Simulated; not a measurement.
# Mg4Ni4Ge4, a composed functional: a self-consistent calculation at fixed positions

Program: an electronic-structure code (development build), plane waves with its own PAW datasets. The cell is strained, with displaced atoms. It was generated, and needn't be a real material.

## Input

Lengths are in Å, energies in eV and positions fractional. Keys for the starting density, mixing and convergence are left out.

```yaml
crystal:
  lattice:
    - [6.707123, 0.039626, 0.02314]
    - [0.024921, 4.003222, 0.059453]
    - [0.024814, 0.101375, 7.281087]
  atoms:
    - { symbol: Mg, position: [0.99323, 0.253827, 0.68847] }
    - { symbol: Mg, position: [0.511519, 0.754636, 0.187797] }
    - { symbol: Mg, position: [0.498399, 0.256079, 0.815059] }
    - { symbol: Mg, position: [0.998884, 0.754961, 0.308135] }
    - { symbol: Ni, position: [0.351492, 0.242897, 0.443556] }
    - { symbol: Ni, position: [0.150245, 0.746928, 0.951326] }
    - { symbol: Ni, position: [0.842528, 0.245975, 0.052992] }
    - { symbol: Ni, position: [0.659318, 0.747958, 0.550829] }
    - { symbol: Ge, position: [0.215923, 0.253404, 0.111297] }
    - { symbol: Ge, position: [0.291672, 0.744911, 0.621124] }
    - { symbol: Ge, position: [0.711112, 0.248379, 0.379636] }
    - { symbol: Ge, position: [0.789972, 0.732143, 0.8751] }
kpoints:
  mp_grid: { grid: [3, 5, 3], shift: [0.5, 0.5, 0.5] }
magnetization:
  spin_polarized: false
scf:
  occupations: { method: gaussian, width: 0.2023 }
  lower_state_search: "off"
hamiltonian:
  pseudopotentials: { kind: paw }
  xc: { exchange: { b88: 0.7, slater: 0.3 }, correlation: lyp }
basis:
  ecutwfc: 420
```

## Result

- Free energy: -48004.7240 eV per cell, -4000.3937 eV per atom (its zero depends on the PAW datasets)
- Energy extrapolated to zero smearing: -48004.6745 eV per cell
- Valence electrons: 168
- k-points at the start of the run: 23
- Spin: not polarised

Electrons near each atom are the smooth valence density's integral over a sphere (radii in Å: Mg 1.40, Ni 1.38, Ge 1.40). The spheres may overlap, only waves up to 11 Å⁻¹ are summed, and the values aren't ionic charges.

| Atom | Electrons |
|---|---|
| Mg 1 | 8.89 |
| Mg 2 | 8.89 |
| Mg 3 | 8.90 |
| Mg 4 | 8.89 |
| Ni 5 | 17.71 |
| Ni 6 | 17.77 |
| Ni 7 | 17.74 |
| Ni 8 | 17.76 |
| Ge 9 | 13.17 |
| Ge 10 | 13.13 |
| Ge 11 | 13.19 |
| Ge 12 | 13.19 |

Long-wave Fourier components of the smooth valence density, as its integral over the cell times exp(-iG·r), in electrons:

| h k l | d, Å | Re | Im |
|---|---|---|---|
| 0 0 1 | 7.279 | 0.88 | -0.29 |
| 1 0 0 | 6.707 | -0.48 | 2.06 |
| 1 0 1 | 4.948 | 30.4 | -0.40 |
| 1 0 -1 | 4.916 | 30.0 | -2.08 |
| 0 1 0 | 4.002 | -1.17 | -0.06 |
| 0 0 2 | 3.639 | 27.9 | 0.28 |
| 0 1 1 | 3.550 | -20.9 | -3.03 |
| 0 1 -1 | 3.465 | 18.1 | 1.70 |
| 1 1 0 | 3.455 | -0.79 | 0.95 |
| 1 -1 0 | 3.418 | -0.02 | -2.18 |
| 2 0 0 | 3.353 | -27.3 | 1.05 |
| 1 0 2 | 3.208 | -10.1 | -2.14 |
| 1 0 -2 | 3.190 | 10.0 | -0.48 |
| 1 1 1 | 3.156 | 16.4 | 0.70 |

This state isn't known to be the ground state.
